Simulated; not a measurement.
# O4Ta4N4, PBEsol: a self-consistent calculation at fixed positions

Program: an electronic-structure code (development build), plane waves with its own PAW datasets. The cell is strained, with displaced atoms. It was generated, and needn't be a real material.

## Input

Lengths are in Å, energies in eV and positions fractional. Keys for the starting density, mixing and convergence are left out.

```yaml
crystal:
  lattice:
    - [5.075293, 0.249929, 0.01541]
    - [0.252935, 5.107393, 0.051204]
    - [-0.884395, 0.007625, 5.069854]
  atoms:
    - { symbol: O, position: [0.069553, 0.331302, 0.340195] }
    - { symbol: O, position: [0.940318, 0.832114, 0.157022] }
    - { symbol: O, position: [0.945034, 0.680335, 0.673245] }
    - { symbol: O, position: [0.062495, 0.174665, 0.85191] }
    - { symbol: Ta, position: [0.285046, 0.044014, 0.207508] }
    - { symbol: Ta, position: [0.68061, 0.53846, 0.268986] }
    - { symbol: Ta, position: [0.692677, 0.959755, 0.799039] }
    - { symbol: Ta, position: [0.297767, 0.453445, 0.701436] }
    - { symbol: "N", position: [0.435432, 0.741937, 0.484327] }
    - { symbol: "N", position: [0.554698, 0.223567, 0.003216] }
    - { symbol: "N", position: [0.573804, 0.26165, 0.509816] }
    - { symbol: "N", position: [0.443801, 0.747241, 0.987957] }
kpoints:
  mp_grid: { grid: [4, 4, 4], shift: [0.0, 0.5, 0.5] }
magnetization:
  spin_polarized: false
scf:
  occupations: { method: fermi_dirac, width: 0.0504 }
  lower_state_search: "off"
hamiltonian:
  pseudopotentials: { kind: paw }
  xc: pbesol
basis:
  ecutwfc: 420
```

## Result

- Free energy: -42995.4288 eV per cell, -3582.9524 eV per atom (its zero depends on the PAW datasets)
- Energy extrapolated to zero smearing: -42995.4288 eV per cell
- Valence electrons: 96
- k-points at the start of the run: 32
- Spin: not polarised

Electrons near each atom are the smooth valence density's integral over a sphere (radii in Å: O 0.95, Ta 1.40, N 1.02). The spheres may overlap, only waves up to 11 Å⁻¹ are summed, and the values aren't ionic charges.

| Atom | Electrons |
|---|---|
| O 1 | 5.79 |
| O 2 | 5.69 |
| O 3 | 5.74 |
| O 4 | 5.70 |
| Ta 5 | 11.70 |
| Ta 6 | 11.64 |
| Ta 7 | 11.83 |
| Ta 8 | 11.62 |
| N 9 | 5.10 |
| N 10 | 5.22 |
| N 11 | 5.09 |
| N 12 | 5.17 |

Long-wave Fourier components of the smooth valence density, as its integral over the cell times exp(-iG·r), in electrons:

| h k l | d, Å | Re | Im |
|---|---|---|---|
| 0 1 0 | 5.088 | 0.38 | -0.52 |
| 0 0 1 | 5.072 | 2.26 | -0.32 |
| 1 0 0 | 4.983 | -8.62 | -1.19 |
| 1 0 -1 | 3.901 | 0.80 | 1.42 |
| 1 1 0 | 3.754 | -7.24 | 0.36 |
| 0 1 1 | 3.628 | 13.3 | 0.80 |
| 0 1 -1 | 3.557 | 13.4 | 0.22 |
| 1 -1 0 | 3.394 | 8.97 | 0.74 |
| 1 0 1 | 3.287 | -0.29 | 1.64 |
| 1 1 -1 | 3.195 | 22.6 | 0.70 |
| 1 -1 -1 | 3.005 | 21.4 | 1.19 |
| 1 1 1 | 2.866 | -19.3 | -2.64 |
| 1 -1 1 | 2.666 | -14.1 | -2.25 |
| 0 2 0 | 2.544 | -2.80 | -0.21 |

This state isn't known to be the ground state.
